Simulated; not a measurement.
# ZnF6Sn, a composed functional: a self-consistent calculation at fixed positions

Program: an electronic-structure code (development build), plane waves with its own PAW datasets. The cell is strained, with displaced atoms. It was generated, and needn't be a real material.

## Input

Lengths are in Å, energies in eV and positions fractional. Keys for the starting density, mixing and convergence are left out.

```yaml
crystal:
  lattice:
    - [5.484594, 0.011345, 0.026415]
    - [-2.732472, 4.600698, 0.073199]
    - [-2.715725, 1.617781, 4.590743]
  atoms:
    - { symbol: Zn, position: [0.54197, 0.556812, 0.481369] }
    - { symbol: F, position: [0.488149, 0.037078, 0.22054] }
    - { symbol: F, position: [0.011819, 0.207159, 0.235882] }
    - { symbol: F, position: [0.830055, 0.591324, 0.237882] }
    - { symbol: F, position: [0.585744, 0.013177, 0.738702] }
    - { symbol: F, position: [0.029648, 0.82051, 0.756193] }
    - { symbol: F, position: [0.185171, 0.403309, 0.717462] }
    - { symbol: Sn, position: [0.013529, 0.002083, 0.997457] }
kpoints:
  mp_grid: { grid: [3, 3, 2], shift: [0, 0, 0] }
magnetization:
  spin_polarized: false
scf:
  occupations: { method: cold, width: 0.2603 }
hamiltonian:
  pseudopotentials: { kind: paw }
  xc: { preset: r2scan0, exx: 0.052 }
basis:
  ecutwfc: 500
```

## Result

The hybrid ran on the mesh above. Its free energy and density were then corrected to a 4×4×4 mesh, by adding the change that an r2SCAN run showed between the two meshes.

- Free energy: -14221.9867 eV per cell, -1777.7483 eV per atom (its zero depends on the PAW datasets)
- Valence electrons: 68
- k-points at the start of the run: 10
- Spin: not polarised

Electrons near each atom are the smooth valence density's integral over a sphere (radii in Å: Zn 1.40, F 0.96, Sn 1.40). The spheres may overlap, only waves up to 11 Å⁻¹ are summed, and the values aren't ionic charges.

| Atom | Electrons |
|---|---|
| Zn 1 | 10.33 |
| F 2 | 6.65 |
| F 3 | 6.67 |
| F 4 | 6.73 |
| F 5 | 6.68 |
| F 6 | 6.68 |
| F 7 | 6.72 |
| Sn 8 | 12.42 |

Long-wave Fourier components of the smooth valence density, as the integral over the cell of the density times exp(-iG·r), in electrons:

| h k l | d, Å | Re | Im |
|---|---|---|---|
| 0 0 1 | 4.572 | 1.42 | -0.92 |
| 1 0 0 | 4.502 | 7.28 | 2.51 |
| 1 -1 -1 | 4.465 | 4.81 | -3.19 |
| 0 1 0 | 4.316 | 7.52 | 0.65 |
| 0 1 1 | 3.892 | 14.3 | -0.29 |
| 1 -1 0 | 3.859 | 12.4 | 0.81 |
| 1 0 -1 | 3.839 | 9.63 | -3.32 |
| 1 0 1 | 2.812 | 22.2 | -0.59 |
| 1 -1 -2 | 2.786 | 18.0 | -3.87 |
| 2 -1 -1 | 2.742 | 2.10 | 0.39 |
| 0 1 -1 | 2.702 | 20.3 | -4.64 |
| 1 1 0 | 2.683 | -0.57 | -2.09 |
| 1 -2 -1 | 2.674 | 4.82 | 3.30 |
| 0 1 2 | 2.397 | -7.79 | 2.34 |

This state isn't known to be the ground state.
